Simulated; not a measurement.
# Mn4Nd2Si4, r2SCAN: a self-consistent calculation at fixed positions

Program: an electronic-structure code (development build), plane waves with its own PAW datasets. The cell is a known structure type with other elements put in, at an estimated volume. It was generated, and needn't be a real material.

## Input

Lengths are in Å, energies in eV and positions fractional. Keys for the starting density, mixing and convergence are left out.

```yaml
crystal:
  lattice:
    - [2.10726764, 6.32180291, -5.07702127]
    - [4.21453528, 0.0, 0.0]
    - [-2.10726764, 2.10726764, 5.07702127]
  atoms:
    - { symbol: Mn, position: [0.125, 0.25, 0.625] }
    - { symbol: Mn, position: [0.625, 0.25, 0.125] }
    - { symbol: Mn, position: [0.375, 0.75, 0.875] }
    - { symbol: Mn, position: [0.875, 0.75, 0.375] }
    - { symbol: Nd, position: [0.0, 0.0, 0.0] }
    - { symbol: Nd, position: [0.5, 0.0, 0.5] }
    - { symbol: Si, position: [0.3125, 0.375, 0.0625] }
    - { symbol: Si, position: [0.8125, 0.375, 0.5625] }
    - { symbol: Si, position: [0.1875, 0.625, 0.4375] }
    - { symbol: Si, position: [0.6875, 0.625, 0.9375] }
kpoints:
  mp_grid: { grid: [3, 5, 4], shift: [0.5, 0.5, 0.0] }
magnetization:
  spin_polarized: true
scf:
  occupations: { method: cold, width: 0.0687 }
hamiltonian:
  pseudopotentials: { kind: paw }
  xc: r2scan
basis:
  ecutwfc: 500
```

## Result

- Free energy: -32868.8866 eV per cell, -3286.8887 eV per atom (its zero depends on the PAW datasets)
- Energy extrapolated to zero smearing: -32868.8855 eV per cell
- Valence electrons: 104
- k-points at the start of the run: 31 (the crystal's symmetry wasn't imposed)
- Spin: collinear
- Total spin moment of the cell: about 6.9 μB

Electrons near each atom are the smooth valence density's integral over a sphere (radii in Å: Mn 1.40, Nd 1.40, Si 1.40). The spheres may overlap, only waves up to 11 Å⁻¹ are summed, and the values aren't ionic charges. The spin moments are the program's own, from other spheres that don't overlap.

| Atom | Electrons | Spin moment, μB |
|---|---|---|
| Mn 1 | 14.48 | 3.41 |
| Mn 2 | 14.48 | 3.41 |
| Mn 3 | 14.48 | -3.38 |
| Mn 4 | 14.48 | -3.38 |
| Nd 5 | 11.50 | 3.27 |
| Nd 6 | 11.50 | 3.27 |
| Si 7 | 3.61 | -0.01 |
| Si 8 | 3.61 | -0.01 |
| Si 9 | 3.61 | -0.01 |
| Si 10 | 3.61 | -0.01 |

Long-wave Fourier components of the smooth valence density, as its integral over the cell times exp(-iG·r), in electrons:

| h k l | d, Å | Re | Im |
|---|---|---|---|
| 1 0 -1 | 5.077 | -31.3 | -0.02 |
| 0 1 0 | 3.893 | 11.7 | 0.02 |
| 1 1 -1 | 3.893 | 11.7 | -0.02 |
| 1 0 1 | 3.893 | 11.7 | 0.00 |
| 2 0 0 | 3.893 | 11.7 | 0.00 |
| 1 -1 1 | 2.980 | -24.1 | 0.00 |
| 2 1 0 | 2.980 | -24.1 | 0.00 |
| 1 -1 -1 | 2.639 | 13.1 | -0.04 |
| 2 1 -2 | 2.639 | 13.1 | -0.04 |
| 0 0 2 | 2.639 | 13.1 | 0.01 |
| 3 0 -1 | 2.639 | 13.1 | -0.01 |
| 0 1 -2 | 2.570 | 47.7 | -0.01 |
| 1 1 1 | 2.570 | 47.7 | 0.01 |
| 2 -1 0 | 2.570 | 47.7 | -0.01 |

This state isn't known to be the ground state. An open f shell has many self-consistent states, and a run often ends in a higher one.
